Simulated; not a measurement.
# Pt4Sr2Cd8, r2SCAN: a self-consistent calculation at fixed positions

Program: an electronic-structure code (development build), plane waves with its own PAW datasets. The cell matches entry 4334059 of the Crystallography Open Database, at 0.998 times its volume per atom.

## Input

Lengths are in Å, energies in eV and positions fractional. Keys for the starting density, mixing and convergence are left out.

```yaml
crystal:
  lattice:
    - [8.2294, 0.0, 0.0]
    - [0.0, 8.2294, 0.0]
    - [0.0, 0.0, 4.478652]
  atoms:
    - { symbol: Pt, position: [0.27937, 0.27937, 0.0] }
    - { symbol: Pt, position: [0.22063, 0.77937, 0.5] }
    - { symbol: Pt, position: [0.72063, 0.72063, 0.0] }
    - { symbol: Pt, position: [0.77937, 0.22063, 0.5] }
    - { symbol: Sr, position: [0.0, 0.0, 0.0] }
    - { symbol: Sr, position: [0.5, 0.5, 0.5] }
    - { symbol: Cd, position: [0.84397, 0.40724, 0.0] }
    - { symbol: Cd, position: [0.09276, 0.34397, 0.5] }
    - { symbol: Cd, position: [0.15603, 0.59276, 0.0] }
    - { symbol: Cd, position: [0.90724, 0.65603, 0.5] }
    - { symbol: Cd, position: [0.34397, 0.09276, 0.5] }
    - { symbol: Cd, position: [0.59276, 0.15603, 0.0] }
    - { symbol: Cd, position: [0.65603, 0.90724, 0.5] }
    - { symbol: Cd, position: [0.40724, 0.84397, 0.0] }
kpoints:
  mp_grid: { grid: [3, 3, 4], shift: [0.0, 0.0, 0.5] }
magnetization:
  spin_polarized: false
scf:
  occupations: { method: methfessel_paxton, width: 0.112 }
  lower_state_search: "off"
hamiltonian:
  pseudopotentials: { kind: paw }
  xc: r2scan
basis:
  ecutwfc: 500
```

## Result

- Free energy: -123410.2210 eV per cell, -8815.0158 eV per atom (its zero depends on the PAW datasets)
- Energy extrapolated to zero smearing: -123410.2212 eV per cell
- Valence electrons: 252
- k-points at the start of the run: 6
- Spin: not polarised

Electrons near each atom are the smooth valence density's integral over a sphere (radii in Å: Pt 1.40, Sr 1.40, Cd 1.40). The spheres may overlap, only waves up to 11 Å⁻¹ are summed, and the values aren't ionic charges.

| Atom | Electrons |
|---|---|
| Pt 1 | 17.04 |
| Pt 2 | 17.04 |
| Pt 3 | 17.04 |
| Pt 4 | 17.04 |
| Sr 5 | 7.99 |
| Sr 6 | 7.99 |
| Cd 7 | 18.85 |
| Cd 8 | 18.85 |
| Cd 9 | 18.85 |
| Cd 10 | 18.85 |
| Cd 11 | 18.85 |
| Cd 12 | 18.85 |
| Cd 13 | 18.85 |
| Cd 14 | 18.85 |

Long-wave Fourier components of the smooth valence density, as its integral over the cell times exp(-iG·r), in electrons:

| h k l | d, Å | Re | Im |
|---|---|---|---|
| 1 1 0 | 5.819 | -48.4 | 0.00 |
| 1 -1 0 | 5.819 | -48.4 | 0.00 |
| 0 2 0 | 4.115 | -38.0 | 0.00 |
| 2 0 0 | 4.115 | -38.0 | 0.00 |
| 0 1 1 | 3.934 | -15.2 | 0.00 |
| 0 1 -1 | 3.934 | -15.2 | 0.00 |
| 1 0 1 | 3.934 | -15.2 | 0.00 |
| 1 0 -1 | 3.934 | -15.2 | 0.00 |
| 1 2 0 | 3.680 | 2.86 | 0.00 |
| 1 -2 0 | 3.680 | -2.86 | 0.00 |
| 2 1 0 | 3.680 | 2.86 | 0.00 |
| 2 -1 0 | 3.680 | -2.86 | 0.00 |
| 1 1 1 | 3.549 | 5.99 | 0.00 |
| 1 1 -1 | 3.549 | 5.99 | 0.00 |

This state isn't known to be the ground state.
